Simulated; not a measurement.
# Pd2Cu4O8Li2, BLYP: a self-consistent calculation at fixed positions

Program: an electronic-structure code (development build), plane waves with its own PAW datasets. The cell is a known structure type with other elements put in, at an estimated volume. It was generated, and needn't be a real material.

## Input

Lengths are in Å, energies in eV and positions fractional. Keys for the starting density, mixing and convergence are left out.

```yaml
crystal:
  lattice:
    - [6.46485041, 0.0, 0.0]
    - [0.0, 6.46485041, 0.0]
    - [0.0, 0.0, 4.07457002]
  atoms:
    - { symbol: Pd, position: [0.25, 0.25, 0.4956] }
    - { symbol: Pd, position: [0.75, 0.75, 0.5044] }
    - { symbol: Cu, position: [0.0, 0.0, 0.0] }
    - { symbol: Cu, position: [0.5, 0.0, 0.0] }
    - { symbol: Cu, position: [0.5, 0.5, 0.0] }
    - { symbol: Cu, position: [0.0, 0.5, 0.0] }
    - { symbol: O, position: [0.25, 0.9778, 0.235] }
    - { symbol: O, position: [0.5222, 0.25, 0.235] }
    - { symbol: O, position: [0.25, 0.5222, 0.235] }
    - { symbol: O, position: [0.9778, 0.25, 0.235] }
    - { symbol: O, position: [0.75, 0.0222, 0.765] }
    - { symbol: O, position: [0.0222, 0.75, 0.765] }
    - { symbol: O, position: [0.75, 0.4778, 0.765] }
    - { symbol: O, position: [0.4778, 0.75, 0.765] }
    - { symbol: Li, position: [0.75, 0.25, 0.5] }
    - { symbol: Li, position: [0.25, 0.75, 0.5] }
kpoints:
  mp_grid: { grid: [3, 3, 5], shift: [0.5, 0.5, 0.0] }
magnetization:
  spin_polarized: false
scf:
  occupations: { method: fermi_dirac }
  lower_state_search: "off"
hamiltonian:
  pseudopotentials: { kind: paw }
  xc: blyp
basis:
  ecutwfc: 420
```

## Result

- Free energy: -45467.1914 eV per cell, -2841.6995 eV per atom (its zero depends on the PAW datasets)
- Energy extrapolated to zero smearing: -45466.9752 eV per cell
- Valence electrons: 166
- k-points at the start of the run: 9
- Spin: not polarised

Electrons near each atom are the smooth valence density's integral over a sphere (radii in Å: Pd 1.40, Cu 1.40, O 0.95, Li 1.40). The spheres may overlap, only waves up to 11 Å⁻¹ are summed, and the values aren't ionic charges.

| Atom | Electrons |
|---|---|
| Pd 1 | 17.44 |
| Pd 2 | 17.44 |
| Cu 3 | 19.48 |
| Cu 4 | 19.48 |
| Cu 5 | 19.48 |
| Cu 6 | 19.48 |
| O 7 | 5.68 |
| O 8 | 5.68 |
| O 9 | 5.68 |
| O 10 | 5.68 |
| O 11 | 5.68 |
| O 12 | 5.68 |
| O 13 | 5.68 |
| O 14 | 5.68 |
| Li 15 | 4.76 |
| Li 16 | 4.76 |

Long-wave Fourier components of the smooth valence density, as its integral over the cell times exp(-iG·r), in electrons:

| h k l | d, Å | Re | Im |
|---|---|---|---|
| 1 1 0 | 4.571 | -18.5 | 0.00 |
| 1 -1 0 | 4.571 | 18.5 | 0.00 |
| 0 0 1 | 4.075 | 36.0 | 0.00 |
| 0 1 1 | 3.447 | -17.1 | 0.00 |
| 0 1 -1 | 3.447 | 17.1 | 0.00 |
| 1 0 1 | 3.447 | -17.1 | 0.00 |
| 1 0 -1 | 3.447 | 17.1 | 0.00 |
| 0 2 0 | 3.232 | 30.2 | 0.00 |
| 2 0 0 | 3.232 | 30.2 | 0.00 |
| 1 1 1 | 3.042 | 19.8 | 0.00 |
| 1 1 -1 | 3.042 | 19.8 | 0.00 |
| 1 -1 1 | 3.042 | -19.8 | 0.00 |
| 1 -1 -1 | 3.042 | -19.8 | 0.00 |
| 0 2 1 | 2.532 | 76.4 | 0.00 |

This state isn't known to be the ground state.
